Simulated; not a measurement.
# Bi2Fe2O6, PBE: a self-consistent calculation at fixed positions

Program: an electronic-structure code (development build), plane waves with its own PAW datasets. The cell is a slab in vacuum. It was generated, and needn't be a real material.

## Input

Lengths are in Å, energies in eV and positions fractional. Keys for the starting density, mixing and convergence are left out.

```yaml
crystal:
  lattice:
    - [5.619146, 0.0, 0.0]
    - [-2.876117, 4.899852, 0.0]
    - [0.0, 0.0, 16.259753]
  atoms:
    - { symbol: Bi, position: [0.747307, 0.260388, 0.223566] }
    - { symbol: Bi, position: [0.424148, 0.593474, 0.07321] }
    - { symbol: Fe, position: [0.070012, 0.917026, 0.120887] }
    - { symbol: Fe, position: [0.409434, 0.590057, 0.268159] }
    - { symbol: O, position: [0.197979, 0.268649, 0.178262] }
    - { symbol: O, position: [0.729787, 0.6897, 0.180835] }
    - { symbol: O, position: [0.314518, 0.805093, 0.180709] }
    - { symbol: O, position: [0.404399, 0.140993, 0.03069] }
    - { symbol: O, position: [0.984897, 0.595837, 0.03002] }
    - { symbol: O, position: [0.867316, 0.015681, 0.028861] }
kpoints:
  mp_grid: { grid: [4, 4, 1], shift: [0.5, 0.0, 0.0] }
magnetization:
  spin_polarized: false
scf:
  occupations: { method: fermi_dirac }
  lower_state_search: "off"
hamiltonian:
  pseudopotentials: { kind: paw }
  xc: pbe
basis:
  ecutwfc: 420
```

## Result

- Free energy: -37142.6069 eV per cell, -3714.2607 eV per atom (its zero depends on the PAW datasets)
- Energy extrapolated to zero smearing: -37142.2519 eV per cell
- Valence electrons: 98
- k-points at the start of the run: 8
- Spin: not polarised

Electrons near each atom are the smooth valence density's integral over a sphere (radii in Å: Bi 1.40, Fe 1.40, O 0.95). The spheres may overlap, only waves up to 11 Å⁻¹ are summed, and the values aren't ionic charges.

| Atom | Electrons |
|---|---|
| Bi 1 | 12.47 |
| Bi 2 | 12.49 |
| Fe 3 | 15.78 |
| Fe 4 | 15.18 |
| O 5 | 5.54 |
| O 6 | 5.57 |
| O 7 | 5.53 |
| O 8 | 5.28 |
| O 9 | 5.29 |
| O 10 | 5.30 |

Long-wave Fourier components of the smooth valence density, as its integral over the cell times exp(-iG·r), in electrons:

| h k l | d, Å | Re | Im |
|---|---|---|---|
| 0 0 1 | 16.260 | 50.4 | -66.7 |
| 0 0 2 | 8.130 | -13.3 | -46.4 |
| 0 0 3 | 5.420 | -9.93 | -3.09 |
| 1 -1 0 | 4.903 | 11.1 | 6.75 |
| 0 1 0 | 4.900 | -6.10 | 12.2 |
| 1 0 0 | 4.846 | -5.66 | -10.3 |
| 1 -1 1 | 4.694 | 16.8 | -11.4 |
| 1 -1 -1 | 4.694 | 0.33 | 1.63 |
| 0 1 1 | 4.691 | 13.2 | 15.9 |
| 0 1 -1 | 4.691 | -2.27 | -0.09 |
| 1 0 1 | 4.644 | -1.13 | 1.00 |
| 1 0 -1 | 4.644 | 12.1 | -14.2 |
| 1 -1 2 | 4.199 | -3.53 | -20.6 |
| 1 -1 -2 | 4.199 | 10.7 | -0.86 |

This state isn't known to be the ground state.
